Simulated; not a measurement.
# O2Ag, r2SCAN: a self-consistent calculation at fixed positions

Program: an electronic-structure code (development build), plane waves with its own PAW datasets. The cell is a crystal's, with a point defect. It was generated, and needn't be a real material.

## Input

Lengths are in Å, energies in eV and positions fractional. Keys for the starting density, mixing and convergence are left out.

```yaml
crystal:
  lattice:
    - [0.066206, 2.714152, -0.041621]
    - [2.93715, -1.285472, -0.047753]
    - [1.899277, 0.125517, -5.514082]
  atoms:
    - { symbol: O, position: [0.099205, 0.283371, 0.309197] }
    - { symbol: O, position: [0.827826, 0.728768, 0.702778] }
    - { symbol: Ag, position: [0.960915, 0.965229, 0.981309] }
kpoints:
  mp_grid: { grid: [7, 6, 4], shift: [0.0, 0.0, 0.0] }
magnetization:
  spin_polarized: false
scf:
  occupations: { method: fermi_dirac, width: 0.0497 }
  lower_state_search: "off"
hamiltonian:
  pseudopotentials: { kind: paw }
  xc: r2scan
basis:
  ecutwfc: 500
```

## Result

- Free energy: -8731.9380 eV per cell, -2910.6460 eV per atom (its zero depends on the PAW datasets)
- Energy extrapolated to zero smearing: -8731.9202 eV per cell
- Valence electrons: 31
- k-points at the start of the run: 86
- Spin: not polarised

Electrons near each atom are the smooth valence density's integral over a sphere (radii in Å: O 0.95, Ag 1.40). The spheres may overlap, only waves up to 11 Å⁻¹ are summed, and the values aren't ionic charges.

| Atom | Electrons |
|---|---|
| O 1 | 5.19 |
| O 2 | 5.30 |
| Ag 3 | 17.97 |

Long-wave Fourier components of the smooth valence density, as its integral over the cell times exp(-iG·r), in electrons:

| h k l | d, Å | Re | Im |
|---|---|---|---|
| 0 0 1 | 5.467 | 12.6 | 2.06 |
| 0 1 1 | 2.925 | 4.28 | 4.60 |
| 0 1 0 | 2.785 | 10.1 | 2.67 |
| 0 0 2 | 2.733 | 5.04 | 3.20 |
| 1 0 0 | 2.473 | 15.0 | 3.68 |
| 1 0 1 | 2.423 | 3.25 | 2.46 |
| 0 1 2 | 2.413 | 14.7 | 3.96 |
| 1 -1 0 | 2.404 | 14.7 | 1.46 |
| 1 -1 -1 | 2.308 | 3.81 | -2.83 |
| 0 1 -1 | 2.193 | 15.8 | 0.95 |
| 1 0 -1 | 2.115 | 11.9 | 1.97 |
| 1 -1 1 | 2.106 | 12.1 | 2.04 |
| 1 0 2 | 2.024 | 7.24 | 3.87 |
| 1 -1 -2 | 1.927 | 7.70 | -1.67 |

This state isn't known to be the ground state.
